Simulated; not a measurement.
# IrFe3, PBE: a self-consistent calculation at fixed positions

Program: an electronic-structure code (development build), plane waves with its own PAW datasets. The cell is a known structure type with other elements put in, at an estimated volume, with no exact symmetry. It was generated, and needn't be a real material.

## Input

Lengths are in Å, energies in eV and positions fractional. Keys for the starting density, mixing and convergence are left out.

```yaml
crystal:
  lattice:
    - [3.659549, -0.000141, -7.6e-05]
    - [-0.000141, 3.659595, 2.9e-05]
    - [-7.6e-05, 2.9e-05, 3.659362]
  atoms:
    - { symbol: Ir, position: [0.954525, 0.969056, 0.97782] }
    - { symbol: Fe, position: [0.05822, 0.605276, 0.480126], spin: 2.26, spin_axis: [0.0, 0.0, 1.0] }
    - { symbol: Fe, position: [0.548168, 0.030662, 0.567194], spin: 2.26, spin_axis: [0.89035, 0.0, -0.45528] }
    - { symbol: Fe, position: [0.610951, 0.467639, 0.001731], spin: 2.26, spin_axis: [-0.81072, 0.0, -0.58544] }
kpoints:
  mp_grid: { grid: [5, 5, 5], shift: [0.5, 0.5, 0.5] }
magnetization:
  noncollinear: true
  spin_orbit: false
scf:
  occupations: { method: fermi_dirac, width: 0.0914 }
hamiltonian:
  pseudopotentials: { kind: paw }
  xc: pbe
basis:
  ecutwfc: 420
```

## Result

The moments were held by a constraint that the input above leaves out: spin_locking {"lock_directions": true}.

- Free energy: -25374.0308 eV per cell, -6343.5077 eV per atom (its zero depends on the PAW datasets)
- Energy extrapolated to zero smearing: -25373.9484 eV per cell
- Valence electrons: 65
- k-points at the start of the run: 63
- Spin: spinor wavefunctions
- Total spin moment of the cell: about (0.3, 0.0, 0.3) μB

Electrons near each atom are the smooth valence density's integral over a sphere (radii in Å: Ir 1.40, Fe 1.40). The spheres may overlap, only waves up to 11 Å⁻¹ are summed, and the values aren't ionic charges. The spin moments are the program's own, under a smooth weight round each atom that overlaps its neighbours', so an atom can show some of a neighbour's spin and they needn't add up to the total.

| Atom | Electrons | Spin moment (x, y, z), μB |
|---|---|---|
| Ir 1 | 16.70 | 0.02, 0.00, -0.02 |
| Fe 2 | 16.30 | 0.01, 0.00, 1.54 |
| Fe 3 | 16.50 | 1.14, 0.00, -0.59 |
| Fe 4 | 16.56 | -0.86, 0.00, -0.64 |

Long-wave Fourier components of the smooth valence density, as its integral over the cell times exp(-iG·r), in electrons:

| h k l | d, Å | Re | Im |
|---|---|---|---|
| 0 1 0 | 3.660 | 1.53 | 5.07 |
| 1 0 0 | 3.659 | 1.26 | 10.7 |
| 0 0 1 | 3.659 | 0.15 | 5.12 |
| 1 -1 0 | 2.588 | -5.48 | -9.33 |
| 1 0 -1 | 2.588 | 1.43 | 14.0 |
| 0 1 1 | 2.588 | -1.85 | 1.45 |
| 0 1 -1 | 2.588 | -4.59 | -11.5 |
| 1 1 0 | 2.588 | 2.08 | 12.8 |
| 1 0 1 | 2.588 | -2.57 | 5.84 |
| 1 -1 -1 | 2.113 | 28.8 | -2.93 |
| 1 -1 1 | 2.113 | 27.0 | -6.39 |
| 1 1 -1 | 2.113 | 26.0 | -10.7 |
| 1 1 1 | 2.113 | 23.5 | -14.5 |
| 0 2 0 | 1.830 | 20.2 | -5.40 |
